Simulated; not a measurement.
# Ni2F6, PBE +U: a self-consistent calculation at fixed positions

Program: an electronic-structure code (development build), plane waves with its own PAW datasets. The cell is a known structure type with other elements put in, at an estimated volume. It was generated, and needn't be a real material.

## Input

Lengths are in Å, energies in eV and positions fractional. Keys for the starting density, mixing and convergence are left out.

```yaml
crystal:
  lattice:
    - [0.0, -2.7113024, 3.98160787]
    - [2.21197365, -1.56789766, -3.98160787]
    - [3.03319967, 1.56789766, 3.98160787]
  atoms:
    - { symbol: Ni, position: [0.0, 0.0, 0.0], spin: 2.0 }
    - { symbol: Ni, position: [0.5, 0.5, 0.5], spin: -2.0 }
    - { symbol: F, position: [0.4, 0.9, 0.75], spin: 0.0 }
    - { symbol: F, position: [0.1, 0.25, 0.75], spin: 0.0 }
    - { symbol: F, position: [0.75, 0.6, 0.75], spin: 0.0 }
    - { symbol: F, position: [0.6, 0.1, 0.25], spin: 0.0 }
    - { symbol: F, position: [0.9, 0.75, 0.25], spin: 0.0 }
    - { symbol: F, position: [0.25, 0.4, 0.25], spin: 0.0 }
kpoints:
  mp_grid: { grid: [5, 5, 4], shift: [0.0, 0.0, 0.0] }
magnetization:
  spin_polarized: true
scf:
  occupations: { method: fermi_dirac }
hamiltonian:
  pseudopotentials: { kind: paw }
  xc: pbe
  hubbard:
    projectors: all-electron-ortho-atomic
    sites: [{ species: Ni, l: d, u: 4.15, j: 0.75 }]
basis:
  ecutwfc: 420
```

## Result

- Free energy: -16523.1345 eV per cell, -2065.3918 eV per atom (its zero depends on the PAW datasets)
- Energy extrapolated to zero smearing: -16523.0921 eV per cell
- Valence electrons: 78
- k-points at the start of the run: 51
- Spin: collinear
- Total spin moment of the cell: about -2.0 μB

Electrons near each atom are the smooth valence density's integral over a sphere (radii in Å: Ni 1.38, F 0.96). The spheres may overlap, only waves up to 11 Å⁻¹ are summed, and the values aren't ionic charges. The spin moments are the program's own, from other spheres that don't overlap.

| Atom | Electrons | Spin moment, μB |
|---|---|---|
| Ni 1 | 18.11 | -1.16 |
| Ni 2 | 18.11 | -1.16 |
| F 3 | 6.66 | 0.07 |
| F 4 | 6.66 | 0.07 |
| F 5 | 6.66 | 0.07 |
| F 6 | 6.66 | 0.07 |
| F 7 | 6.66 | 0.07 |
| F 8 | 6.66 | 0.07 |

Long-wave Fourier components of the smooth valence density, as its integral over the cell times exp(-iG·r), in electrons:

| h k l | d, Å | Re | Im |
|---|---|---|---|
| 0 1 -1 | 3.537 | 30.4 | 0.00 |
| 1 -1 0 | 3.537 | 30.4 | 0.00 |
| 1 0 1 | 3.537 | 30.4 | 0.00 |
| 1 0 -1 | 2.605 | 23.0 | 0.00 |
| 1 -1 2 | 2.605 | 23.0 | 0.00 |
| 0 1 1 | 2.605 | 23.0 | 0.00 |
| 1 -2 1 | 2.409 | 9.79 | 0.00 |
| 1 1 0 | 2.409 | 9.79 | 0.00 |
| 2 -1 1 | 2.409 | 9.79 | 0.00 |
| 0 0 2 | 2.224 | -3.79 | 0.00 |
| 1 1 -1 | 2.118 | -21.6 | 0.00 |
| 1 -2 0 | 2.118 | -21.6 | 0.00 |
| 1 -2 2 | 2.118 | 21.6 | 0.00 |
| 1 1 1 | 2.118 | 21.6 | 0.00 |

This state isn't known to be the ground state.
